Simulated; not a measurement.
# Ir2Pd2Sm, a composed functional: a self-consistent calculation at fixed positions

Program: an electronic-structure code (development build), plane waves with its own PAW datasets. The cell is a known structure type with other elements put in, at an estimated volume. It was generated, and needn't be a real material.

## Input

Lengths are in Å, energies in eV and positions fractional. Keys for the starting density, mixing and convergence are left out.

```yaml
crystal:
  lattice:
    - [0.0, 4.181981, 0.0]
    - [4.181981, 0.0, 0.0]
    - [2.090991, 2.090991, -4.9451]
  atoms:
    - { symbol: Ir, position: [0.75, 0.25, 0.5] }
    - { symbol: Ir, position: [0.25, 0.75, 0.5] }
    - { symbol: Pd, position: [0.375, 0.375, 0.25] }
    - { symbol: Pd, position: [0.625, 0.625, 0.75] }
    - { symbol: Sm, position: [0.0, 0.0, 0.0] }
kpoints:
  mp_grid: { grid: [5, 5, 4], shift: [0.5, 0.5, 0.5] }
magnetization:
  spin_polarized: false
scf:
  occupations: { method: fermi_dirac, width: 0.0305 }
  lower_state_search: "off"
hamiltonian:
  pseudopotentials: { kind: paw }
  xc:
    exchange: { pbe: { weight: 1.0, kappa: 1.192, mu: 0.1056 } }
    correlation: pbe
basis:
  ecutwfc: 420
```

## Result

- Free energy: -45389.8332 eV per cell, -9077.9666 eV per atom (its zero depends on the PAW datasets)
- Energy extrapolated to zero smearing: -45389.7640 eV per cell
- Valence electrons: 86
- k-points at the start of the run: 30
- Spin: not polarised

Electrons near each atom are the smooth valence density's integral over a sphere (radii in Å: Ir 1.40, Pd 1.40, Sm 1.40). The spheres may overlap, only waves up to 11 Å⁻¹ are summed, and the values aren't ionic charges.

| Atom | Electrons |
|---|---|
| Ir 1 | 16.21 |
| Ir 2 | 16.21 |
| Pd 3 | 17.91 |
| Pd 4 | 17.91 |
| Sm 5 | 13.66 |

Long-wave Fourier components of the smooth valence density, as its integral over the cell times exp(-iG·r), in electrons:

| h k l | d, Å | Re | Im |
|---|---|---|---|
| 0 0 1 | 4.945 | -15.2 | 0.00 |
| 0 1 0 | 3.852 | -8.63 | 0.00 |
| 0 1 1 | 3.852 | -8.63 | 0.00 |
| 1 0 0 | 3.852 | -8.63 | 0.00 |
| 1 0 1 | 3.852 | -8.63 | 0.00 |
| 1 1 1 | 2.957 | 11.8 | 0.00 |
| 1 -1 0 | 2.957 | 11.8 | 0.00 |
| 0 1 2 | 2.589 | 21.7 | 0.00 |
| 0 1 -1 | 2.589 | 21.7 | 0.00 |
| 1 0 2 | 2.589 | 21.7 | 0.00 |
| 1 0 -1 | 2.589 | 21.7 | 0.00 |
| 1 1 0 | 2.538 | 23.5 | 0.00 |
| 1 1 2 | 2.538 | 23.5 | 0.00 |
| 1 -1 1 | 2.538 | 23.5 | 0.00 |

This state isn't known to be the ground state.
